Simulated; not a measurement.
# N, a composed functional: a self-consistent calculation at fixed positions

Program: an electronic-structure code (development build), plane waves with its own PAW datasets. The system is an isolated atom, molecule or cluster in a periodic box.

## Input

Lengths are in Å, energies in eV and positions fractional. Keys for the starting density, mixing and convergence are left out.

```yaml
crystal:
  lattice:
    - [10.670446, 0.0, 0.0]
    - [0.0, 10.670446, 0.0]
    - [0.0, 0.0, 10.670446]
  atoms:
    - { symbol: "N", position: [0.5, 0.5, 0.5], spin: 3.0 }
kpoints:
  mp_grid: { grid: [1, 1, 1], shift: [0.0, 0.0, 0.0] }
magnetization:
  spin_polarized: true
scf:
  occupations: { method: fermi_dirac }
hamiltonian:
  pseudopotentials: { kind: paw }
  xc: { exchange: r2scan, correlation: pbe }
basis:
  ecutwfc: 500
```

## Result

- Free energy: -379.9651 eV per cell, -379.9651 eV per atom (its zero depends on the PAW datasets)
- Energy extrapolated to zero smearing: -379.9651 eV per cell
- Valence electrons: 5
- k-points at the start of the run: 1
- Spin: collinear
- Total spin moment of the cell: about 3.0 μB

Electrons near each atom are the smooth valence density's integral over a sphere (radii in Å: N 1.02). The spheres may overlap, only waves up to 11 Å⁻¹ are summed, and the values aren't ionic charges. The spin moments are the program's own, from other spheres that don't overlap.

| Atom | Electrons | Spin moment, μB |
|---|---|---|
| N 1 | 4.06 | 3.00 |

Long-wave Fourier components of the smooth valence density, as its integral over the cell times exp(-iG·r), in electrons:

| h k l | d, Å | Re | Im |
|---|---|---|---|
| 0 0 1 | 10.670 | -4.81 | 0.00 |
| 0 1 0 | 10.670 | -4.81 | 0.00 |
| 1 0 0 | 10.670 | -4.81 | 0.00 |
| 0 1 1 | 7.545 | 4.63 | 0.00 |
| 0 1 -1 | 7.545 | 4.63 | 0.00 |
| 1 0 1 | 7.545 | 4.63 | 0.00 |
| 1 0 -1 | 7.545 | 4.63 | 0.00 |
| 1 1 0 | 7.545 | 4.63 | 0.00 |
| 1 -1 0 | 7.545 | 4.63 | 0.00 |
| 1 1 1 | 6.161 | -4.46 | 0.00 |
| 1 1 -1 | 6.161 | -4.46 | 0.00 |
| 1 -1 1 | 6.161 | -4.46 | 0.00 |
| 1 -1 -1 | 6.161 | -4.46 | 0.00 |
| 0 0 2 | 5.335 | 4.30 | 0.00 |

This state isn't known to be the ground state.
